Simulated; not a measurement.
# Mn2H2O8, PBE: a self-consistent calculation at fixed positions

Program: an electronic-structure code (development build), plane waves with its own PAW datasets. The cell is a known structure type with other elements put in, at an estimated volume. It was generated, and needn't be a real material.

## Input

Lengths are in Å, energies in eV and positions fractional. Keys for the starting density, mixing and convergence are left out.

```yaml
crystal:
  lattice:
    - [2.737568, 4.143279, 0.0]
    - [2.737568, -4.143279, 0.0]
    - [0.0, 0.0, -6.390041]
  atoms:
    - { symbol: Mn, position: [0.0, 0.0, 0.0] }
    - { symbol: Mn, position: [0.0, 0.0, 0.5] }
    - { symbol: H, position: [0.36038, 0.63962, 0.75] }
    - { symbol: H, position: [0.63962, 0.36038, 0.25] }
    - { symbol: O, position: [0.2474, 0.7526, 0.9586] }
    - { symbol: O, position: [0.7526, 0.2474, 0.4586] }
    - { symbol: O, position: [0.7526, 0.2474, 0.0414] }
    - { symbol: O, position: [0.2474, 0.7526, 0.5414] }
    - { symbol: O, position: [0.7188, 0.7738, 0.75] }
    - { symbol: O, position: [0.2812, 0.2262, 0.25] }
    - { symbol: O, position: [0.7738, 0.7188, 0.25] }
    - { symbol: O, position: [0.2262, 0.2812, 0.75] }
kpoints:
  mp_grid: { grid: [4, 4, 3], shift: [0.0, 0.0, 0.5] }
magnetization:
  spin_polarized: false
scf:
  occupations: { method: fermi_dirac }
  lower_state_search: "off"
hamiltonian:
  pseudopotentials: { kind: paw }
  xc: pbe
basis:
  ecutwfc: 420
```

## Result

- Free energy: -12345.6256 eV per cell, -1028.8021 eV per atom (its zero depends on the PAW datasets)
- Energy extrapolated to zero smearing: -12345.3549 eV per cell
- Valence electrons: 80
- k-points at the start of the run: 14
- Spin: not polarised

Electrons near each atom are the smooth valence density's integral over a sphere (radii in Å: Mn 1.40, H 0.66, O 0.95). The spheres may overlap, only waves up to 11 Å⁻¹ are summed, and the values aren't ionic charges.

| Atom | Electrons |
|---|---|
| Mn 1 | 14.28 |
| Mn 2 | 14.28 |
| H 3 | 0.42 |
| H 4 | 0.42 |
| O 5 | 5.26 |
| O 6 | 5.26 |
| O 7 | 5.26 |
| O 8 | 5.26 |
| O 9 | 5.36 |
| O 10 | 5.36 |
| O 11 | 5.36 |
| O 12 | 5.36 |

Long-wave Fourier components of the smooth valence density, as its integral over the cell times exp(-iG·r), in electrons:

| h k l | d, Å | Re | Im |
|---|---|---|---|
| 0 1 0 | 4.568 | 23.5 | 0.00 |
| 1 0 0 | 4.568 | 23.5 | 0.00 |
| 1 -1 0 | 4.143 | 22.3 | 0.00 |
| 1 0 1 | 3.716 | 5.89 | 0.00 |
| 1 0 -1 | 3.716 | -5.89 | 0.00 |
| 0 1 1 | 3.716 | -5.89 | 0.00 |
| 0 1 -1 | 3.716 | 5.89 | 0.00 |
| 1 -1 1 | 3.477 | -7.19 | 0.00 |
| 1 -1 -1 | 3.477 | 7.19 | 0.00 |
| 0 0 2 | 3.195 | 17.5 | 0.00 |
| 1 1 0 | 2.738 | 19.9 | 0.00 |
| 0 1 2 | 2.618 | 19.6 | 0.00 |
| 0 1 -2 | 2.618 | 19.6 | 0.00 |
| 1 0 2 | 2.618 | 19.6 | 0.00 |

This state isn't known to be the ground state.
